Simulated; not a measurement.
# H, a composed functional: a self-consistent calculation at fixed positions

Program: an electronic-structure code (development build), plane waves with its own PAW datasets. The system is an isolated atom, molecule or cluster in a periodic box.

## Input

Lengths are in Å, energies in eV and positions fractional. Keys for the starting density, mixing and convergence are left out.

```yaml
crystal:
  lattice:
    - [8.610392, 0.0, 0.0]
    - [0.0, 8.610392, 0.0]
    - [0.0, 0.0, 8.610392]
  atoms:
    - { symbol: H, position: [0.5, 0.5, 0.5], spin: 1.0 }
kpoints:
  mp_grid: { grid: [1, 1, 1], shift: [0, 0, 0] }
magnetization:
  spin_polarized: true
scf:
  occupations: { method: fermi_dirac }
hamiltonian:
  pseudopotentials: { kind: paw }
  xc: { exchange: pbe, correlation: pbe, exx: { coeff: 0.202 } }
basis:
  ecutwfc: 420
```

## Result

- Free energy: -13.6330 eV per cell, -13.6330 eV per atom (its zero depends on the PAW datasets)
- Valence electrons: 1
- k-points at the start of the run: 1
- Spin: collinear
- Total spin moment of the cell: about 1.0 μB

Electrons near each atom are the smooth valence density's integral over a sphere (radii in Å: H 0.66). The spheres may overlap, only waves up to 11 Å⁻¹ are summed, and the values aren't ionic charges. The spin moments are the program's own, from other spheres that don't overlap.

| Atom | Electrons | Spin moment, μB |
|---|---|---|
| H 1 | 0.45 | 1.00 |

Long-wave Fourier components of the smooth valence density, as its integral over the cell times exp(-iG·r), in electrons:

| h k l | d, Å | Re | Im |
|---|---|---|---|
| 0 0 1 | 8.610 | -0.93 | 0.00 |
| 0 1 0 | 8.610 | -0.93 | 0.00 |
| 1 0 0 | 8.610 | -0.93 | 0.00 |
| 0 1 1 | 6.088 | 0.86 | 0.00 |
| 0 1 -1 | 6.088 | 0.86 | 0.00 |
| 1 0 1 | 6.088 | 0.86 | 0.00 |
| 1 0 -1 | 6.088 | 0.86 | 0.00 |
| 1 1 0 | 6.088 | 0.86 | 0.00 |
| 1 -1 0 | 6.088 | 0.86 | 0.00 |
| 1 1 1 | 4.971 | -0.80 | 0.00 |
| 1 1 -1 | 4.971 | -0.80 | 0.00 |
| 1 -1 1 | 4.971 | -0.80 | 0.00 |
| 1 -1 -1 | 4.971 | -0.80 | 0.00 |
| 0 0 2 | 4.305 | 0.75 | 0.00 |

This state isn't known to be the ground state.
